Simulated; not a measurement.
# Gd4In2Ge4, PBE: a self-consistent calculation at fixed positions

Program: an electronic-structure code (development build), plane waves with its own PAW datasets. The cell is strained, with displaced atoms. It was generated, and needn't be a real material.

## Input

Lengths are in Å, energies in eV and positions fractional. Keys for the starting density, mixing and convergence are left out.

```yaml
crystal:
  lattice:
    - [7.448399, 0.092203, -0.235199]
    - [0.092203, 7.610074, 0.196572]
    - [-0.135542, 0.113282, 4.107539]
  atoms:
    - { symbol: Gd, position: [0.175983, 0.684279, 0.511348] }
    - { symbol: Gd, position: [0.316463, 0.175073, 0.486912] }
    - { symbol: Gd, position: [0.822327, 0.309867, 0.495884] }
    - { symbol: Gd, position: [0.660106, 0.813838, 0.468924] }
    - { symbol: In, position: [0.99461, 0.997116, 0.996463] }
    - { symbol: In, position: [0.502643, 0.4918, 0.985255] }
    - { symbol: Ge, position: [0.378081, 0.878932, 0.994776] }
    - { symbol: Ge, position: [0.124948, 0.39351, 0.989405] }
    - { symbol: Ge, position: [0.620892, 0.114993, 0.002966] }
    - { symbol: Ge, position: [0.884707, 0.619414, 0.036462] }
kpoints:
  mp_grid: { grid: [3, 3, 5], shift: [0.0, 0.0, 0.0] }
magnetization:
  spin_polarized: true
scf:
  occupations: { method: fermi_dirac }
hamiltonian:
  pseudopotentials: { kind: paw }
  xc: pbe
basis:
  ecutwfc: 420
```

## Result

- Free energy: -65711.2544 eV per cell, -6571.1254 eV per atom (its zero depends on the PAW datasets)
- Energy extrapolated to zero smearing: -65711.1565 eV per cell
- Valence electrons: 154
- k-points at the start of the run: 23
- Spin: collinear
- Total spin moment of the cell: about 0.0 μB

Electrons near each atom are the smooth valence density's integral over a sphere (radii in Å: Gd 1.40, In 1.40, Ge 1.40). The spheres may overlap, only waves up to 11 Å⁻¹ are summed, and the values aren't ionic charges. The spin moments are the program's own, from other spheres that don't overlap.

| Atom | Electrons | Spin moment, μB |
|---|---|---|
| Gd 1 | 15.77 | 6.95 |
| Gd 2 | 15.77 | -6.94 |
| Gd 3 | 15.74 | -6.95 |
| Gd 4 | 15.76 | 6.92 |
| In 5 | 11.48 | 0.00 |
| In 6 | 11.48 | 0.00 |
| Ge 7 | 13.12 | -0.01 |
| Ge 8 | 13.10 | 0.01 |
| Ge 9 | 13.10 | 0.01 |
| Ge 10 | 13.09 | -0.01 |

Long-wave Fourier components of the smooth valence density, as its integral over the cell times exp(-iG·r), in electrons:

| h k l | d, Å | Re | Im |
|---|---|---|---|
| 0 1 0 | 7.600 | 0.70 | 1.03 |
| 1 0 0 | 7.435 | -0.73 | -1.10 |
| 1 1 0 | 5.388 | -14.6 | -0.09 |
| 1 -1 0 | 5.244 | -17.4 | 0.88 |
| 0 0 1 | 4.097 | 12.0 | -3.58 |
| 0 2 0 | 3.800 | -10.1 | -0.69 |
| 2 0 0 | 3.717 | -8.12 | -1.95 |
| 1 0 -1 | 3.692 | -4.20 | 0.81 |
| 0 1 1 | 3.691 | 0.97 | -0.39 |
| 0 1 -1 | 3.527 | -2.90 | 1.35 |
| 1 0 1 | 3.493 | 4.94 | 0.49 |
| 1 2 0 | 3.421 | -0.90 | -3.60 |
| 2 1 0 | 3.376 | 6.01 | 4.50 |
| 1 -1 -1 | 3.368 | 4.81 | 0.87 |

This state isn't known to be the ground state.
